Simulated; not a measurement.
# TaSe2PbInNaS2, PBE: a self-consistent calculation at fixed positions

Program: an electronic-structure code (development build), plane waves with its own PAW datasets. The cell is a stack of two films. It was generated, and needn't be a real material.

## Input

Lengths are in Å, energies in eV and positions fractional. Keys for the starting density, mixing and convergence are left out.

```yaml
crystal:
  lattice:
    - [3.70657, -0.002915, 0.021465]
    - [-0.97955, 8.242855, 0.025453]
    - [0.040957, 0.026736, 7.055608]
  atoms:
    - { symbol: Ta, position: [0.723896, 0.815912, 0.323206] }
    - { symbol: Se, position: [0.188187, 0.606464, 0.147466] }
    - { symbol: Se, position: [0.245762, 0.998938, 0.117834] }
    - { symbol: Pb, position: [0.19468, 0.351243, 0.167448] }
    - { symbol: In, position: [0.949479, 0.459455, 0.629637] }
    - { symbol: Na, position: [0.669401, 0.906967, 0.803933] }
    - { symbol: S, position: [0.372145, 0.208333, 0.717664] }
    - { symbol: S, position: [0.944463, 0.582255, 0.920978] }
kpoints:
  mp_grid: { grid: [5, 3, 3], shift: [0.5, 0.0, 0.0] }
magnetization:
  spin_polarized: false
scf:
  occupations: { method: fermi_dirac }
  lower_state_search: "off"
hamiltonian:
  pseudopotentials: { kind: paw }
  xc: pbe
basis:
  ecutwfc: 420
```

## Result

- Free energy: -41657.9977 eV per cell, -5207.2497 eV per atom (its zero depends on the PAW datasets)
- Energy extrapolated to zero smearing: -41657.9009 eV per cell
- Valence electrons: 93
- k-points at the start of the run: 23
- Spin: not polarised

Electrons near each atom are the smooth valence density's integral over a sphere (radii in Å: Ta 1.40, Se 1.40, Pb 1.40, In 1.40, Na 1.40, S 1.32). The spheres may overlap, only waves up to 11 Å⁻¹ are summed, and the values aren't ionic charges.

| Atom | Electrons |
|---|---|
| Ta 1 | 10.77 |
| Se 2 | 16.20 |
| Se 3 | 14.97 |
| Pb 4 | 12.32 |
| In 5 | 11.43 |
| Na 6 | 8.22 |
| S 7 | 5.09 |
| S 8 | 6.08 |

Long-wave Fourier components of the smooth valence density, as its integral over the cell times exp(-iG·r), in electrons:

| h k l | d, Å | Re | Im |
|---|---|---|---|
| 0 1 0 | 8.242 | -7.16 | 8.92 |
| 0 0 1 | 7.055 | 19.1 | -18.6 |
| 0 1 1 | 5.380 | 13.0 | 2.30 |
| 0 1 -1 | 5.340 | -4.58 | 3.56 |
| 0 2 0 | 4.121 | 16.6 | 9.37 |
| 1 0 0 | 3.680 | 12.4 | -16.4 |
| 0 2 1 | 3.570 | 6.46 | -5.47 |
| 0 2 -1 | 3.547 | 12.4 | -10.5 |
| 0 0 2 | 3.528 | -18.5 | -27.5 |
| 1 -1 0 | 3.520 | -7.40 | 6.19 |
| 1 0 1 | 3.280 | -21.2 | -23.3 |
| 0 1 2 | 3.252 | -12.5 | 10.4 |
| 1 0 -1 | 3.246 | 23.5 | -16.5 |
| 0 1 -2 | 3.234 | 8.55 | -14.3 |

This state isn't known to be the ground state.
